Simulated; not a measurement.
# Sb2Ca4N2, a composed functional: a self-consistent calculation at fixed positions

Program: an electronic-structure code (development build), plane waves with its own PAW datasets. The cell is a known structure type with other elements put in, then strained and with its atoms displaced. It was generated, and needn't be a real material.

## Input

Lengths are in Å, energies in eV and positions fractional. Keys for the starting density, mixing and convergence are left out.

```yaml
crystal:
  lattice:
    - [3.491912, -0.019398, 0.002639]
    - [1.801436, -10.093325, -0.045339]
    - [-0.003712, -0.02295, -4.883503]
  atoms:
    - { symbol: Sb, position: [0.063807, 0.927437, 0.769532] }
    - { symbol: Sb, position: [0.968907, 0.073083, 0.265914] }
    - { symbol: Ca, position: [0.191486, 0.560268, 0.765944] }
    - { symbol: Ca, position: [0.782057, 0.435114, 0.26701] }
    - { symbol: "N", position: [0.822996, 0.396299, 0.765808] }
    - { symbol: "N", position: [0.154033, 0.621998, 0.232604] }
    - { symbol: Ca, position: [0.349103, 0.240143, 0.74107] }
    - { symbol: Ca, position: [0.615635, 0.756363, 0.259376] }
kpoints:
  mp_grid: { grid: [5, 2, 4], shift: [0.0, 0.5, 0.0] }
magnetization:
  spin_polarized: false
scf:
  occupations: { method: fermi_dirac }
  lower_state_search: "off"
hamiltonian:
  pseudopotentials: { kind: paw }
  xc: { exchange: r2scan, correlation: pbesol }
basis:
  ecutwfc: 500
```

## Result

- Free energy: -21095.5893 eV per cell, -2636.9487 eV per atom (its zero depends on the PAW datasets)
- Energy extrapolated to zero smearing: -21095.5554 eV per cell
- Valence electrons: 80
- k-points at the start of the run: 20
- Spin: not polarised

Electrons near each atom are the smooth valence density's integral over a sphere (radii in Å: Sb 1.40, Ca 1.40, N 1.02). The spheres may overlap, only waves up to 11 Å⁻¹ are summed, and the values aren't ionic charges.

| Atom | Electrons |
|---|---|
| Sb 1 | 13.13 |
| Sb 2 | 13.14 |
| Ca 3 | 8.66 |
| Ca 4 | 8.57 |
| N 5 | 4.85 |
| N 6 | 4.85 |
| Ca 7 | 8.59 |
| Ca 8 | 8.72 |

Long-wave Fourier components of the smooth valence density, as its integral over the cell times exp(-iG·r), in electrons:

| h k l | d, Å | Re | Im |
|---|---|---|---|
| 0 1 0 | 10.083 | 1.71 | 0.17 |
| 0 2 0 | 5.041 | 11.9 | -0.27 |
| 0 0 1 | 4.883 | 0.34 | -0.03 |
| 0 1 1 | 4.411 | 4.33 | 1.48 |
| 0 1 -1 | 4.379 | -5.35 | 2.06 |
| 0 2 1 | 3.524 | -12.8 | 2.12 |
| 0 2 -1 | 3.491 | 14.7 | -0.49 |
| 1 1 0 | 3.447 | 12.6 | -3.08 |
| 1 0 0 | 3.434 | 18.1 | -2.28 |
| 0 3 0 | 3.361 | 1.18 | -0.99 |
| 1 2 0 | 3.113 | 10.0 | -1.06 |
| 1 -1 0 | 3.085 | 6.75 | -1.91 |
| 1 1 1 | 2.816 | -12.6 | -0.02 |
| 1 1 -1 | 2.816 | 14.0 | 2.96 |

This state isn't known to be the ground state.
